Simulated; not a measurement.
# Cl6B2, PBE: a self-consistent calculation at fixed positions

Program: an electronic-structure code (development build), plane waves with its own PAW datasets. The cell is a known structure type with other elements put in, then strained and with its atoms displaced. It was generated, and needn't be a real material.

## Input

Lengths are in Å, energies in eV and positions fractional. Keys for the starting density, mixing and convergence are left out.

```yaml
crystal:
  lattice:
    - [6.016393, 0.035062, -0.052951]
    - [-2.977832, 5.118737, -0.091369]
    - [-0.056737, -0.145804, 6.484057]
  atoms:
    - { symbol: Cl, position: [0.336497, 0.971851, 0.243105] }
    - { symbol: Cl, position: [0.332539, 0.332331, 0.762977] }
    - { symbol: Cl, position: [0.999494, 0.317764, 0.282431] }
    - { symbol: Cl, position: [0.618607, 0.964493, 0.746527] }
    - { symbol: Cl, position: [0.629181, 0.641237, 0.250065] }
    - { symbol: Cl, position: [0.979008, 0.67158, 0.737965] }
    - { symbol: B, position: [0.321949, 0.649849, 0.25357] }
    - { symbol: B, position: [0.66141, 0.332684, 0.736196] }
kpoints:
  mp_grid: { grid: [4, 4, 3], shift: [0.5, 0.5, 0.0] }
magnetization:
  spin_polarized: false
scf:
  occupations: { method: fermi_dirac }
  lower_state_search: "off"
hamiltonian:
  pseudopotentials: { kind: paw }
  xc: pbe
basis:
  ecutwfc: 420
```

## Result

- Free energy: -6793.3555 eV per cell, -849.1694 eV per atom (its zero depends on the PAW datasets)
- Energy extrapolated to zero smearing: -6793.3555 eV per cell
- Valence electrons: 48
- k-points at the start of the run: 24
- Spin: not polarised

Electrons near each atom are the smooth valence density's integral over a sphere (radii in Å: Cl 1.28, B 1.15). The spheres may overlap, only waves up to 11 Å⁻¹ are summed, and the values aren't ionic charges.

| Atom | Electrons |
|---|---|
| Cl 1 | 6.22 |
| Cl 2 | 6.15 |
| Cl 3 | 6.16 |
| Cl 4 | 6.11 |
| Cl 5 | 6.22 |
| Cl 6 | 6.14 |
| B 7 | 2.74 |
| B 8 | 2.40 |

Long-wave Fourier components of the smooth valence density, as its integral over the cell times exp(-iG·r), in electrons:

| h k l | d, Å | Re | Im |
|---|---|---|---|
| 0 0 1 | 6.478 | -1.31 | 0.06 |
| 1 0 0 | 5.215 | -4.42 | -1.14 |
| 1 -1 0 | 5.165 | -1.90 | 0.75 |
| 0 1 0 | 5.132 | -2.44 | 1.40 |
| 1 0 -1 | 4.140 | 1.87 | -0.45 |
| 0 1 -1 | 4.114 | -1.41 | -0.18 |
| 1 -1 1 | 4.054 | 5.45 | 0.01 |
| 1 -1 -1 | 4.023 | -3.60 | -1.42 |
| 1 0 1 | 3.989 | -4.71 | -0.91 |
| 0 1 1 | 3.937 | 2.53 | 0.80 |
| 0 0 2 | 3.239 | -25.0 | 0.89 |
| 2 -1 0 | 3.008 | -5.94 | -0.91 |
| 1 1 0 | 2.988 | -7.74 | -2.06 |
| 1 -2 0 | 2.960 | -9.90 | 1.16 |

This state isn't known to be the ground state.
